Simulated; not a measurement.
# Pd4Pb2La4, a composed functional: a self-consistent calculation at fixed positions

Program: an electronic-structure code (development build), plane waves with its own PAW datasets. The cell is disordered. It was generated, and needn't be a real material.

## Input

Lengths are in Å, energies in eV and positions fractional. Keys for the starting density, mixing and convergence are left out.

```yaml
crystal:
  lattice:
    - [6.477817, 0.334741, 0.225074]
    - [-1.271973, 5.706304, 0.76344]
    - [-0.014654, -0.711782, 6.993418]
  atoms:
    - { symbol: Pd, position: [0.413503, 0.984086, 0.551697] }
    - { symbol: Pd, position: [0.178655, 0.735782, 0.821117] }
    - { symbol: Pd, position: [0.628467, 0.310737, 0.326167] }
    - { symbol: Pd, position: [0.761498, 0.910462, 0.373815] }
    - { symbol: Pb, position: [0.83654, 0.702887, 0.050066] }
    - { symbol: Pb, position: [0.219438, 0.148652, 0.258144] }
    - { symbol: La, position: [0.054306, 0.560764, 0.432233] }
    - { symbol: La, position: [0.074148, 0.216672, 0.849324] }
    - { symbol: La, position: [0.589054, 0.563817, 0.692068] }
    - { symbol: La, position: [0.550749, 0.059381, 0.958647] }
kpoints:
  mp_grid: { grid: [3, 3, 3], shift: [0.5, 0.5, 0.0] }
magnetization:
  spin_polarized: false
scf:
  occupations: { method: fermi_dirac }
  lower_state_search: "off"
hamiltonian:
  pseudopotentials: { kind: paw }
  xc: { exchange: b88, correlation: pbe }
basis:
  ecutwfc: 420
```

## Result

- Free energy: -76963.2910 eV per cell, -7696.3291 eV per atom (its zero depends on the PAW datasets)
- Energy extrapolated to zero smearing: -76963.1519 eV per cell
- Valence electrons: 144
- k-points at the start of the run: 14
- Spin: not polarised

Electrons near each atom are the smooth valence density's integral over a sphere (radii in Å: Pd 1.40, Pb 1.40, La 1.40). The spheres may overlap, only waves up to 11 Å⁻¹ are summed, and the values aren't ionic charges.

| Atom | Electrons |
|---|---|
| Pd 1 | 17.38 |
| Pd 2 | 17.38 |
| Pd 3 | 17.32 |
| Pd 4 | 17.27 |
| Pb 5 | 12.27 |
| Pb 6 | 12.25 |
| La 7 | 8.28 |
| La 8 | 8.29 |
| La 9 | 8.30 |
| La 10 | 8.36 |

Long-wave Fourier components of the smooth valence density, as its integral over the cell times exp(-iG·r), in electrons:

| h k l | d, Å | Re | Im |
|---|---|---|---|
| 0 0 1 | 7.022 | -14.2 | -8.26 |
| 1 0 0 | 6.402 | -8.18 | 3.93 |
| 0 1 0 | 5.815 | 19.8 | 8.33 |
| 1 0 1 | 4.810 | 42.6 | -2.27 |
| 1 -1 0 | 4.700 | -10.9 | -22.0 |
| 1 0 -1 | 4.656 | -7.44 | -5.38 |
| 0 1 1 | 4.561 | -30.3 | -0.02 |
| 0 1 -1 | 4.402 | 11.5 | 12.2 |
| 1 1 0 | 3.995 | -15.7 | 8.65 |
| 1 -1 -1 | 3.915 | 14.5 | 15.7 |
| 1 -1 1 | 3.897 | 2.45 | -19.9 |
| 1 1 1 | 3.542 | 15.2 | 12.2 |
| 0 0 2 | 3.511 | -4.74 | 29.4 |
| 1 1 -1 | 3.407 | -7.63 | -9.80 |

This state isn't known to be the ground state.
